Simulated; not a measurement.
# Ga4Pt4Ca4, PBE: a self-consistent calculation at fixed positions

Program: an electronic-structure code (development build), plane waves with its own PAW datasets. The cell is a known structure type with other elements put in, then strained and with its atoms displaced. It was generated, and needn't be a real material.

## Input

Lengths are in Å, energies in eV and positions fractional. Keys for the starting density, mixing and convergence are left out.

```yaml
crystal:
  lattice:
    - [7.089218, 0.007378, 0.002878]
    - [0.004602, 4.431567, 0.009267]
    - [0.003056, 0.015778, 7.545308]
  atoms:
    - { symbol: Ga, position: [0.175468, 0.264385, 0.070767] }
    - { symbol: Ga, position: [0.319749, 0.747167, 0.577789] }
    - { symbol: Ga, position: [0.707168, 0.24563, 0.431214] }
    - { symbol: Ga, position: [0.819569, 0.765182, 0.947878] }
    - { symbol: Pt, position: [0.297802, 0.258397, 0.401994] }
    - { symbol: Pt, position: [0.18413, 0.767598, 0.905404] }
    - { symbol: Pt, position: [0.796403, 0.29728, 0.0989] }
    - { symbol: Pt, position: [0.701752, 0.757696, 0.602294] }
    - { symbol: Ca, position: [0.015957, 0.27442, 0.707464] }
    - { symbol: Ca, position: [0.499249, 0.741107, 0.224627] }
    - { symbol: Ca, position: [0.504346, 0.234183, 0.805013] }
    - { symbol: Ca, position: [0.978471, 0.769505, 0.308829] }
kpoints:
  mp_grid: { grid: [3, 4, 3], shift: [0.0, 0.0, 0.5] }
magnetization:
  spin_polarized: false
scf:
  occupations: { method: fermi_dirac }
  lower_state_search: "off"
hamiltonian:
  pseudopotentials: { kind: paw }
  xc: pbe
basis:
  ecutwfc: 420
```

## Result

- Free energy: -72501.8040 eV per cell, -6041.8170 eV per atom (its zero depends on the PAW datasets)
- Energy extrapolated to zero smearing: -72501.6781 eV per cell
- Valence electrons: 164
- k-points at the start of the run: 19
- Spin: not polarised

Electrons near each atom are the smooth valence density's integral over a sphere (radii in Å: Ga 1.40, Pt 1.40, Ca 1.40). The spheres may overlap, only waves up to 11 Å⁻¹ are summed, and the values aren't ionic charges.

| Atom | Electrons |
|---|---|
| Ga 1 | 12.18 |
| Ga 2 | 12.16 |
| Ga 3 | 12.21 |
| Ga 4 | 12.29 |
| Pt 5 | 17.03 |
| Pt 6 | 17.10 |
| Pt 7 | 17.14 |
| Pt 8 | 17.06 |
| Ca 9 | 8.59 |
| Ca 10 | 8.55 |
| Ca 11 | 8.53 |
| Ca 12 | 8.58 |

Long-wave Fourier components of the smooth valence density, as the integral over the cell of the density times exp(-iG·r), in electrons:

| h k l | d, Å | Re | Im |
|---|---|---|---|
| 0 0 1 | 7.545 | -0.03 | -0.84 |
| 1 0 0 | 7.089 | 3.66 | 2.05 |
| 1 0 1 | 5.169 | 25.5 | -0.05 |
| 1 0 -1 | 5.165 | 20.6 | 0.40 |
| 0 1 0 | 4.431 | -2.42 | 0.60 |
| 0 1 1 | 3.828 | -22.9 | 3.26 |
| 0 1 -1 | 3.814 | 19.4 | -3.94 |
| 0 0 2 | 3.773 | 21.5 | 0.43 |
| 1 1 0 | 3.761 | -2.61 | -1.69 |
| 1 -1 0 | 3.754 | 0.63 | -1.02 |
| 2 0 0 | 3.545 | -41.3 | -0.09 |
| 1 1 1 | 3.372 | 2.30 | -1.23 |
| 1 -1 -1 | 3.365 | -5.23 | -4.29 |
| 1 1 -1 | 3.361 | 6.49 | -0.05 |

This state isn't known to be the ground state.
